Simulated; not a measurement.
# MnO3Sr, PBE +U: a self-consistent calculation at fixed positions

Program: an electronic-structure code (development build), plane waves with its own PAW datasets. The cell is a known structure type with other elements put in, at an estimated volume. It was generated, and needn't be a real material.

## Input

Lengths are in Å, energies in eV and positions fractional. Keys for the starting density, mixing and convergence are left out.

```yaml
crystal:
  lattice:
    - [3.86490652, 0.0, 0.0]
    - [0.0, 3.86490652, 0.0]
    - [0.0, 0.0, 3.86490652]
  atoms:
    - { symbol: Mn, position: [0.0, 0.0, 0.0], spin: 3.0 }
    - { symbol: O, position: [0.5, 0.0, 0.0] }
    - { symbol: O, position: [0.0, 0.5, 0.0] }
    - { symbol: O, position: [0.0, 0.0, 0.5] }
    - { symbol: Sr, position: [0.5, 0.5, 0.5] }
kpoints:
  mp_grid: { grid: [5, 5, 5], shift: [0.5, 0.5, 0.5] }
magnetization:
  spin_polarized: true
scf:
  occupations: { method: fermi_dirac, width: 0.0875 }
hamiltonian:
  pseudopotentials: { kind: paw }
  xc: pbe
  hubbard:
    projectors: all-electron-ortho-atomic
    sites: [{ species: Mn, l: d, u_eff: 5.19 }]
basis:
  ecutwfc: 420
```

## Result

- Free energy: -9145.7335 eV per cell, -1829.1467 eV per atom (its zero depends on the PAW datasets)
- Energy extrapolated to zero smearing: -9145.7124 eV per cell
- Valence electrons: 43
- k-points at the start of the run: 10
- Spin: collinear
- Total spin moment of the cell: about 3.1 μB

Electrons near each atom are the smooth valence density's integral over a sphere (radii in Å: Mn 1.40, O 0.95, Sr 1.40). The spheres may overlap, only waves up to 11 Å⁻¹ are summed, and the values aren't ionic charges. The spin moments are the program's own, from other spheres that don't overlap.

| Atom | Electrons | Spin moment, μB |
|---|---|---|
| Mn 1 | 15.42 | 3.07 |
| O 2 | 5.69 | -0.15 |
| O 3 | 5.69 | -0.15 |
| O 4 | 5.69 | -0.15 |
| Sr 5 | 8.07 | 0.01 |

Eigenvalues of the Hubbard occupation matrices (spin up; spin down):

- Mn 1 3d: 0.63 0.63 1.00 1.00 1.00; 0.10 0.10 0.10 0.24 0.24

Long-wave Fourier components of the smooth valence density, as its integral over the cell times exp(-iG·r), in electrons:

| h k l | d, Å | Re | Im |
|---|---|---|---|
| 0 0 1 | 3.865 | 10.6 | 0.00 |
| 0 1 0 | 3.865 | 10.6 | 0.00 |
| 1 0 0 | 3.865 | 10.6 | 0.00 |
| 0 1 1 | 2.733 | 9.46 | 0.00 |
| 0 1 -1 | 2.733 | 9.46 | 0.00 |
| 1 0 1 | 2.733 | 9.46 | 0.00 |
| 1 0 -1 | 2.733 | 9.46 | 0.00 |
| 1 1 0 | 2.733 | 9.46 | 0.00 |
| 1 -1 0 | 2.733 | 9.46 | 0.00 |
| 1 1 1 | 2.231 | -5.13 | 0.00 |
| 1 1 -1 | 2.231 | -5.13 | 0.00 |
| 1 -1 1 | 2.231 | -5.13 | 0.00 |
| 1 -1 -1 | 2.231 | -5.13 | 0.00 |
| 0 0 2 | 1.933 | 17.9 | 0.00 |

This state isn't known to be the ground state.
